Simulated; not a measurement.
# Ca4Bi2, r2SCAN: a self-consistent calculation at fixed positions

Program: an electronic-structure code (development build), plane waves with its own PAW datasets. The cell is strained, with displaced atoms. It was generated, and needn't be a real material.

## Input

Lengths are in Å, energies in eV and positions fractional. Keys for the starting density, mixing and convergence are left out.

```yaml
crystal:
  lattice:
    - [-0.066406, 4.820939, 0.028111]
    - [4.910453, -0.066406, -0.0536]
    - [2.515938, 2.328012, -8.446878]
  atoms:
    - { symbol: Ca, position: [0.50598, 0.974181, 0.005738] }
    - { symbol: Ca, position: [0.991638, 0.498321, 0.992338] }
    - { symbol: Ca, position: [0.340169, 0.309959, 0.325042] }
    - { symbol: Ca, position: [0.672916, 0.672524, 0.658881] }
    - { symbol: Bi, position: [0.146462, 0.13982, 0.713976] }
    - { symbol: Bi, position: [0.870869, 0.874139, 0.281574] }
kpoints:
  mp_grid: { grid: [4, 4, 2], shift: [0.5, 0.0, 0.0] }
magnetization:
  spin_polarized: false
scf:
  occupations: { method: fermi_dirac, width: 0.0223 }
  lower_state_search: "off"
hamiltonian:
  pseudopotentials: { kind: paw }
  xc: r2scan
basis:
  ecutwfc: 500
```

## Result

- Free energy: -32114.1928 eV per cell, -5352.3655 eV per atom (its zero depends on the PAW datasets)
- Energy extrapolated to zero smearing: -32114.1928 eV per cell
- Valence electrons: 70
- k-points at the start of the run: 16
- Spin: not polarised

Electrons near each atom are the smooth valence density's integral over a sphere (radii in Å: Ca 1.40, Bi 1.40). The spheres may overlap, only waves up to 11 Å⁻¹ are summed, and the values aren't ionic charges.

| Atom | Electrons |
|---|---|
| Ca 1 | 8.41 |
| Ca 2 | 8.41 |
| Ca 3 | 8.34 |
| Ca 4 | 8.33 |
| Bi 5 | 13.00 |
| Bi 6 | 13.02 |

Long-wave Fourier components of the smooth valence density, as its integral over the cell times exp(-iG·r), in electrons:

| h k l | d, Å | Re | Im |
|---|---|---|---|
| 0 0 1 | 8.432 | 3.33 | -0.42 |
| 0 1 1 | 4.740 | 4.61 | -0.82 |
| 0 1 0 | 4.685 | 8.89 | 0.08 |
| 1 0 0 | 4.648 | 7.14 | 0.17 |
| 1 0 1 | 4.620 | 6.21 | 0.66 |
| 0 0 2 | 4.216 | -12.4 | -1.10 |
| 0 1 2 | 3.738 | -5.38 | 2.19 |
| 1 0 -1 | 3.679 | -4.35 | 0.01 |
| 0 1 -1 | 3.658 | -4.13 | 2.51 |
| 1 0 2 | 3.639 | -4.74 | 2.88 |
| 1 -1 0 | 3.486 | 18.6 | -0.42 |
| 1 1 1 | 3.393 | 18.0 | -1.93 |
| 1 -1 -1 | 3.249 | -20.6 | 1.83 |
| 1 -1 1 | 3.195 | -21.2 | 1.12 |

This state isn't known to be the ground state.
